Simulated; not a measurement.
# F6PtMn, r2SCAN +U: a self-consistent calculation at fixed positions

Program: an electronic-structure code (development build), plane waves with its own PAW datasets. The cell matches entry 1536610 of the Crystallography Open Database, at 0.979 times its volume per atom.

## Input

Lengths are in Å, energies in eV and positions fractional. Keys for the starting density, mixing and convergence are left out.

```yaml
crystal:
  lattice:
    - [2.52695548, 1.45894196, 4.70969891]
    - [-2.52695548, 1.45894196, 4.70969891]
    - [0.0, -2.917874, 4.70969891]
  atoms:
    - { symbol: F, position: [0.239, 0.649, 0.872] }
    - { symbol: F, position: [0.872, 0.239, 0.649] }
    - { symbol: F, position: [0.649, 0.872, 0.239] }
    - { symbol: F, position: [0.761, 0.351, 0.128] }
    - { symbol: F, position: [0.128, 0.761, 0.351] }
    - { symbol: F, position: [0.351, 0.128, 0.761] }
    - { symbol: Pt, position: [0.0, 0.0, 0.0] }
    - { symbol: Mn, position: [0.5, 0.5, 0.5] }
kpoints:
  mp_grid: { grid: [4, 4, 4], shift: [0.0, 0.0, 0.0] }
magnetization:
  spin_polarized: true
scf:
  occupations: { method: methfessel_paxton, width: 0.0114 }
hamiltonian:
  pseudopotentials: { kind: paw }
  xc: r2scan
  hubbard:
    projectors: all-electron-ortho-atomic
    sites: [{ species: Mn, l: d, u_eff: 4.76 }]
total_charge: -2
basis:
  ecutwfc: 500
```

## Result

- Free energy: -21279.7554 eV per cell, -2659.9694 eV per atom (its zero depends on the PAW datasets)
- Energy extrapolated to zero smearing: -21279.7554 eV per cell
- Valence electrons: 77
- k-points at the start of the run: 14
- Spin: collinear
- Total spin moment of the cell: about 3.0 μB

Electrons near each atom are the smooth valence density's integral over a sphere (radii in Å: F 0.96, Pt 1.40, Mn 1.40). The spheres may overlap, only waves up to 11 Å⁻¹ are summed, and the values aren't ionic charges. The spin moments are the program's own, from other spheres that don't overlap.

| Atom | Electrons | Spin moment, μB |
|---|---|---|
| F 1 | 6.91 | -0.04 |
| F 2 | 6.91 | -0.04 |
| F 3 | 6.91 | -0.04 |
| F 4 | 6.91 | -0.04 |
| F 5 | 6.91 | -0.04 |
| F 6 | 6.91 | -0.04 |
| Pt 7 | 18.67 | -1.01 |
| Mn 8 | 14.65 | 4.09 |

Eigenvalues of the Hubbard occupation matrices (spin up; spin down):

- Mn 8 3d: 0.99 0.99 1.00 1.00 1.00; 0.03 0.04 0.04 0.11 0.11

Long-wave Fourier components of the smooth valence density, as its integral over the cell times exp(-iG·r), in electrons:

| h k l | d, Å | Re | Im |
|---|---|---|---|
| 1 1 1 | 4.710 | 4.28 | 0.00 |
| 0 0 1 | 4.181 | 3.69 | 0.00 |
| 0 1 0 | 4.181 | 3.69 | 0.00 |
| 1 0 0 | 4.181 | 3.69 | 0.00 |
| 0 1 1 | 3.721 | 30.7 | 0.00 |
| 1 0 1 | 3.721 | 30.7 | 0.00 |
| 1 1 0 | 3.721 | 30.7 | 0.00 |
| 1 2 1 | 2.749 | 14.5 | 0.00 |
| 2 1 1 | 2.749 | 14.5 | 0.00 |
| 1 1 2 | 2.749 | 14.5 | 0.00 |
| 0 1 -1 | 2.527 | 5.09 | 0.00 |
| 1 0 -1 | 2.527 | 5.09 | 0.00 |
| 1 -1 0 | 2.527 | 5.09 | 0.00 |
| 1 2 2 | 2.374 | -1.32 | 0.00 |

This state isn't known to be the ground state.
